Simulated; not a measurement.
# Cr2Al4O8, a composed functional: a self-consistent calculation at fixed positions

Program: an electronic-structure code (development build), plane waves with its own PAW datasets. The cell is a known structure type with other elements put in, then strained and with its atoms displaced. It was generated, and needn't be a real material.

## Input

Lengths are in Å, energies in eV and positions fractional. Keys for the starting density, mixing and convergence are left out.

```yaml
crystal:
  lattice:
    - [0.02416, 4.275129, 4.133069]
    - [4.084711, 0.110412, 4.046818]
    - [4.140201, 4.244367, 0.054922]
  atoms:
    - { symbol: Cr, position: [0.153748, 0.106225, 0.088157] }
    - { symbol: Cr, position: [0.84126, 0.8608, 0.872565] }
    - { symbol: Al, position: [0.521046, 0.464796, 0.534476] }
    - { symbol: Al, position: [0.01489, 0.514504, 0.50696] }
    - { symbol: Al, position: [0.498041, 0.492468, 0.011018] }
    - { symbol: Al, position: [0.487067, 0.009865, 0.53418] }
    - { symbol: O, position: [0.294692, 0.247512, 0.276428] }
    - { symbol: O, position: [0.273577, 0.754087, 0.753041] }
    - { symbol: O, position: [0.236328, 0.255822, 0.718765] }
    - { symbol: O, position: [0.719062, 0.261729, 0.76905] }
    - { symbol: O, position: [0.74918, 0.245827, 0.27054] }
    - { symbol: O, position: [0.733692, 0.746746, 0.719989] }
    - { symbol: O, position: [0.263964, 0.71894, 0.266418] }
    - { symbol: O, position: [0.739175, 0.732994, 0.260948] }
kpoints:
  mp_grid: { grid: [4, 4, 4], shift: [0.0, 0.0, 0.0] }
magnetization:
  spin_polarized: false
scf:
  occupations: { method: methfessel_paxton, width: 0.081 }
  lower_state_search: "off"
hamiltonian:
  pseudopotentials: { kind: paw }
  xc: { exchange: { rpw86: 0.54, b88: 0.46 }, correlation: lyp }
basis:
  ecutwfc: 420
```

## Result

- Free energy: -13552.1721 eV per cell, -968.0123 eV per atom (its zero depends on the PAW datasets)
- Energy extrapolated to zero smearing: -13552.1729 eV per cell
- Valence electrons: 88
- k-points at the start of the run: 36
- Spin: not polarised

Electrons near each atom are the smooth valence density's integral over a sphere (radii in Å: Cr 1.40, Al 1.40, O 0.95). The spheres may overlap, only waves up to 11 Å⁻¹ are summed, and the values aren't ionic charges.

| Atom | Electrons |
|---|---|
| Cr 1 | 14.29 |
| Cr 2 | 14.29 |
| Al 3 | 3.08 |
| Al 4 | 3.43 |
| Al 5 | 3.28 |
| Al 6 | 3.85 |
| O 7 | 5.83 |
| O 8 | 5.78 |
| O 9 | 6.00 |
| O 10 | 5.86 |
| O 11 | 5.78 |
| O 12 | 5.96 |
| O 13 | 5.88 |
| O 14 | 5.76 |

Long-wave Fourier components of the smooth valence density, as its integral over the cell times exp(-iG·r), in electrons:

| h k l | d, Å | Re | Im |
|---|---|---|---|
| 1 1 1 | 4.830 | -9.11 | -4.64 |
| 1 0 0 | 4.794 | 5.68 | 0.22 |
| 0 0 1 | 4.746 | 11.4 | 2.54 |
| 0 1 0 | 4.662 | 11.8 | 1.24 |
| 1 0 1 | 4.202 | -1.48 | 0.70 |
| 0 1 1 | 4.100 | 2.63 | 1.79 |
| 1 1 0 | 4.061 | -3.81 | -0.10 |
| 2 1 1 | 2.971 | -18.7 | -10.7 |
| 1 1 2 | 2.963 | -19.0 | -1.88 |
| 1 -1 0 | 2.906 | 18.0 | -1.71 |
| 1 0 -1 | 2.897 | 17.3 | -1.36 |
| 1 2 1 | 2.873 | -17.6 | -6.57 |
| 0 1 -1 | 2.871 | 18.5 | -0.90 |
| 2 1 2 | 2.557 | -11.7 | -2.54 |

This state isn't known to be the ground state.
